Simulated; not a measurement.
# Cs2F6Si, PBE: a self-consistent calculation at fixed positions

Program: an electronic-structure code (development build), plane waves with its own PAW datasets. The cell is a known structure type with other elements put in, at an estimated volume. It was generated, and needn't be a real material. It carries a charge of -1 e.

## Input

Lengths are in Å, energies in eV and positions fractional. Keys for the starting density, mixing and convergence are left out.

```yaml
crystal:
  lattice:
    - [5.761239, 0.0, 0.0]
    - [-2.88062, 4.989382, 0.0]
    - [0.0, 0.0, 4.741639]
  atoms:
    - { symbol: Cs, position: [0.3333, 0.6667, 0.695] }
    - { symbol: Cs, position: [0.6667, 0.3333, 0.305] }
    - { symbol: F, position: [0.144, 0.856, 0.213] }
    - { symbol: F, position: [0.144, 0.288, 0.213] }
    - { symbol: F, position: [0.712, 0.856, 0.213] }
    - { symbol: F, position: [0.856, 0.144, 0.787] }
    - { symbol: F, position: [0.288, 0.144, 0.787] }
    - { symbol: F, position: [0.856, 0.712, 0.787] }
    - { symbol: Si, position: [0.0, 0.0, 0.0] }
kpoints:
  mp_grid: { grid: [4, 4, 4], shift: [0.0, 0.0, 0.5] }
magnetization:
  spin_polarized: false
scf:
  occupations: { method: cold, width: 0.01 }
  lower_state_search: "off"
hamiltonian:
  pseudopotentials: { kind: paw }
  xc: pbe
total_charge: -1
basis:
  ecutwfc: 420
```

## Result

- Free energy: -16826.2274 eV per cell, -1869.5808 eV per atom (its zero depends on the PAW datasets)
- Energy extrapolated to zero smearing: -16826.2273 eV per cell
- Valence electrons: 65
- k-points at the start of the run: 20
- Spin: not polarised

Electrons near each atom are the smooth valence density's integral over a sphere (radii in Å: Cs 1.40, F 0.96, Si 1.40). The spheres may overlap, only waves up to 11 Å⁻¹ are summed, and the values aren't ionic charges.

| Atom | Electrons |
|---|---|
| Cs 1 | 6.81 |
| Cs 2 | 6.81 |
| F 3 | 6.79 |
| F 4 | 6.79 |
| F 5 | 6.79 |
| F 6 | 6.79 |
| F 7 | 6.79 |
| F 8 | 6.79 |
| Si 9 | 6.68 |

Long-wave Fourier components of the smooth valence density, as the integral over the cell of the density times exp(-iG·r), in electrons:

| h k l | d, Å | Re | Im |
|---|---|---|---|
| 0 1 0 | 4.989 | 9.33 | 0.00 |
| 1 0 0 | 4.989 | 9.33 | 0.00 |
| 1 -1 0 | 4.989 | 9.32 | 0.00 |
| 0 0 1 | 4.742 | 7.18 | 0.00 |
| 0 1 1 | 3.437 | 5.82 | 0.00 |
| 0 1 -1 | 3.437 | 4.60 | 0.00 |
| 1 0 1 | 3.437 | 4.60 | 0.00 |
| 1 0 -1 | 3.437 | 5.82 | 0.00 |
| 1 -1 1 | 3.437 | 5.83 | 0.00 |
| 1 -1 -1 | 3.437 | 4.60 | 0.00 |
| 1 1 0 | 2.881 | -2.51 | 0.00 |
| 1 -2 0 | 2.881 | -2.51 | 0.00 |
| 2 -1 0 | 2.881 | -2.51 | 0.00 |
| 0 2 0 | 2.495 | -14.7 | 0.00 |

This state isn't known to be the ground state.
